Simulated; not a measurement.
# O6TmSr2Ni, PBE: a self-consistent calculation at fixed positions

Program: an electronic-structure code (development build), plane waves with its own PAW datasets. The cell is disordered. It was generated, and needn't be a real material.

## Input

Lengths are in Å, energies in eV and positions fractional. Keys for the starting density, mixing and convergence are left out.

```yaml
crystal:
  lattice:
    - [5.107816, 0.62744, -0.22702]
    - [-0.240256, 4.777248, 0.23783]
    - [0.363006, -0.560537, 5.301965]
  atoms:
    - { symbol: O, position: [0.358285, 0.14818, 0.387403] }
    - { symbol: O, position: [0.528276, 0.099076, 0.123637] }
    - { symbol: O, position: [0.461669, 0.433391, 0.212867] }
    - { symbol: O, position: [0.514903, 0.34778, 0.913223] }
    - { symbol: O, position: [0.52262, 0.67856, 0.018746] }
    - { symbol: O, position: [0.733444, 0.589914, 0.264474] }
    - { symbol: Tm, position: [0.065206, 0.912541, 0.123721] }
    - { symbol: Sr, position: [0.728488, 0.989557, 0.626756] }
    - { symbol: Sr, position: [0.253642, 0.594338, 0.609673] }
    - { symbol: Ni, position: [0.892162, 0.415457, 0.944295] }
kpoints:
  mp_grid: { grid: [4, 4, 4], shift: [0.5, 0.0, 0.5] }
magnetization:
  spin_polarized: false
scf:
  occupations: { method: fermi_dirac }
  lower_state_search: "off"
hamiltonian:
  pseudopotentials: { kind: paw }
  xc: pbe
basis:
  ecutwfc: 420
```

## Result

- Free energy: -29223.1465 eV per cell, -2922.3147 eV per atom (its zero depends on the PAW datasets)
- Energy extrapolated to zero smearing: -29222.8893 eV per cell
- Valence electrons: 97
- k-points at the start of the run: 32
- Spin: not polarised

Electrons near each atom are the smooth valence density's integral over a sphere (radii in Å: O 0.95, Tm 1.40, Sr 1.40, Ni 1.38). The spheres may overlap, only waves up to 11 Å⁻¹ are summed, and the values aren't ionic charges.

| Atom | Electrons |
|---|---|
| O 1 | 5.63 |
| O 2 | 5.57 |
| O 3 | 5.64 |
| O 4 | 5.69 |
| O 5 | 5.62 |
| O 6 | 5.60 |
| Tm 7 | 21.01 |
| Sr 8 | 8.25 |
| Sr 9 | 8.27 |
| Ni 10 | 17.86 |

Long-wave Fourier components of the smooth valence density, as its integral over the cell times exp(-iG·r), in electrons:

| h k l | d, Å | Re | Im |
|---|---|---|---|
| 0 0 1 | 5.334 | 29.0 | -14.0 |
| 1 0 0 | 5.138 | 4.59 | 4.28 |
| 0 1 0 | 4.769 | -3.36 | 0.08 |
| 1 0 1 | 3.729 | 5.43 | 8.44 |
| 1 0 -1 | 3.673 | 18.9 | 7.53 |
| 0 1 -1 | 3.666 | -11.7 | 9.41 |
| 1 1 0 | 3.625 | 11.8 | -0.01 |
| 0 1 1 | 3.454 | -0.39 | -12.9 |
| 1 -1 0 | 3.379 | 1.46 | -17.3 |
| 1 1 -1 | 3.048 | 12.2 | -8.25 |
| 1 1 1 | 2.951 | 10.1 | -21.0 |
| 1 -1 1 | 2.924 | -22.4 | -30.8 |
| 1 -1 -1 | 2.789 | 15.9 | 2.15 |
| 0 0 2 | 2.667 | 9.67 | -12.4 |

This state isn't known to be the ground state.
